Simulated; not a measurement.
# H15Hf8, PBE: a self-consistent calculation at fixed positions

Program: an electronic-structure code (development build), plane waves with its own PAW datasets. The cell is a crystal's, with a point defect. It was generated, and needn't be a real material.

## Input

Lengths are in Å, energies in eV and positions fractional. Keys for the starting density, mixing and convergence are left out.

```yaml
crystal:
  lattice:
    - [1.59094, 5.054576, 2.189033]
    - [3.627281, -3.582808, 4.532682]
    - [3.331318, 3.360107, -4.474254]
  atoms:
    - { symbol: H, position: [0.378327, 0.450153, 0.886238] }
    - { symbol: H, position: [0.36518, 0.423123, 0.380195] }
    - { symbol: H, position: [0.346432, 0.918352, 0.879457] }
    - { symbol: H, position: [0.404251, 0.932658, 0.355469] }
    - { symbol: H, position: [0.873849, 0.19495, 0.379708] }
    - { symbol: H, position: [0.860042, 0.182658, 0.868916] }
    - { symbol: H, position: [0.877049, 0.662886, 0.374827] }
    - { symbol: H, position: [0.881404, 0.698399, 0.885051] }
    - { symbol: H, position: [0.151639, 0.298667, 0.119241] }
    - { symbol: H, position: [0.098157, 0.29126, 0.630137] }
    - { symbol: H, position: [0.136188, 0.800972, 0.113046] }
    - { symbol: H, position: [0.632237, 0.037278, 0.604883] }
    - { symbol: H, position: [0.626611, 0.03773, 0.115757] }
    - { symbol: H, position: [0.657104, 0.577821, 0.61449] }
    - { symbol: H, position: [0.631351, 0.542836, 0.114772] }
    - { symbol: Hf, position: [0.00925, 0.019022, 0.998928] }
    - { symbol: Hf, position: [0.995177, 0.986906, 0.471012] }
    - { symbol: Hf, position: [0.022772, 0.523788, 0.004095] }
    - { symbol: Hf, position: [0.006234, 0.502508, 0.48806] }
    - { symbol: Hf, position: [0.496547, 0.245468, 0.519104] }
    - { symbol: Hf, position: [0.47663, 0.261393, 0.980713] }
    - { symbol: Hf, position: [0.514828, 0.730501, 0.476007] }
    - { symbol: Hf, position: [0.500504, 0.741993, 0.958488] }
kpoints:
  mp_grid: { grid: [4, 3, 4], shift: [0.5, 0.0, 0.5] }
magnetization:
  spin_polarized: false
scf:
  occupations: { method: cold, width: 0.1191 }
  lower_state_search: "off"
hamiltonian:
  pseudopotentials: { kind: paw }
  xc: pbe
basis:
  ecutwfc: 420
```

## Result

- Free energy: -126016.9561 eV per cell, -5478.9981 eV per atom (its zero depends on the PAW datasets)
- Energy extrapolated to zero smearing: -126016.9536 eV per cell
- Valence electrons: 223
- k-points at the start of the run: 24
- Spin: not polarised

Electrons near each atom are the smooth valence density's integral over a sphere (radii in Å: H 0.66, Hf 1.40). The spheres may overlap, only waves up to 11 Å⁻¹ are summed, and the values aren't ionic charges.

| Atom | Electrons |
|---|---|
| H 1 | 0.81 |
| H 2 | 0.73 |
| H 3 | 0.77 |
| H 4 | 0.71 |
| H 5 | 0.74 |
| H 6 | 0.70 |
| H 7 | 0.78 |
| H 8 | 0.72 |
| H 9 | 0.80 |
| H 10 | 0.71 |
| H 11 | 0.79 |
| H 12 | 0.76 |
| H 13 | 0.70 |
| H 14 | 0.78 |
| H 15 | 0.73 |
| Hf 16 | 24.11 |
| Hf 17 | 24.09 |
| Hf 18 | 24.19 |
| Hf 19 | 24.16 |
| Hf 20 | 24.10 |
| Hf 21 | 24.25 |
| Hf 22 | 24.10 |
| Hf 23 | 24.24 |

Long-wave Fourier components of the smooth valence density, as its integral over the cell times exp(-iG·r), in electrons:

| h k l | d, Å | Re | Im |
|---|---|---|---|
| 0 1 0 | 6.038 | -5.22 | 2.33 |
| 0 1 -1 | 5.500 | -3.70 | 0.64 |
| 0 0 1 | 5.442 | 0.66 | 1.02 |
| 1 0 0 | 5.372 | -0.38 | -5.61 |
| 1 0 1 | 4.723 | 1.19 | -23.1 |
| 1 -1 1 | 4.437 | 3.55 | 0.45 |
| 1 1 0 | 4.247 | -1.41 | 5.29 |
| 1 -1 0 | 3.814 | 9.62 | 1.26 |
| 1 1 -1 | 3.437 | 3.12 | 1.30 |
| 0 2 -1 | 3.386 | -1.36 | 6.39 |
| 0 1 1 | 3.346 | 3.15 | -2.33 |
| 1 0 -1 | 3.296 | 0.60 | 3.14 |
| 1 1 1 | 3.266 | 0.04 | -1.57 |
| 1 -1 2 | 3.157 | -6.16 | 5.25 |

This state isn't known to be the ground state.
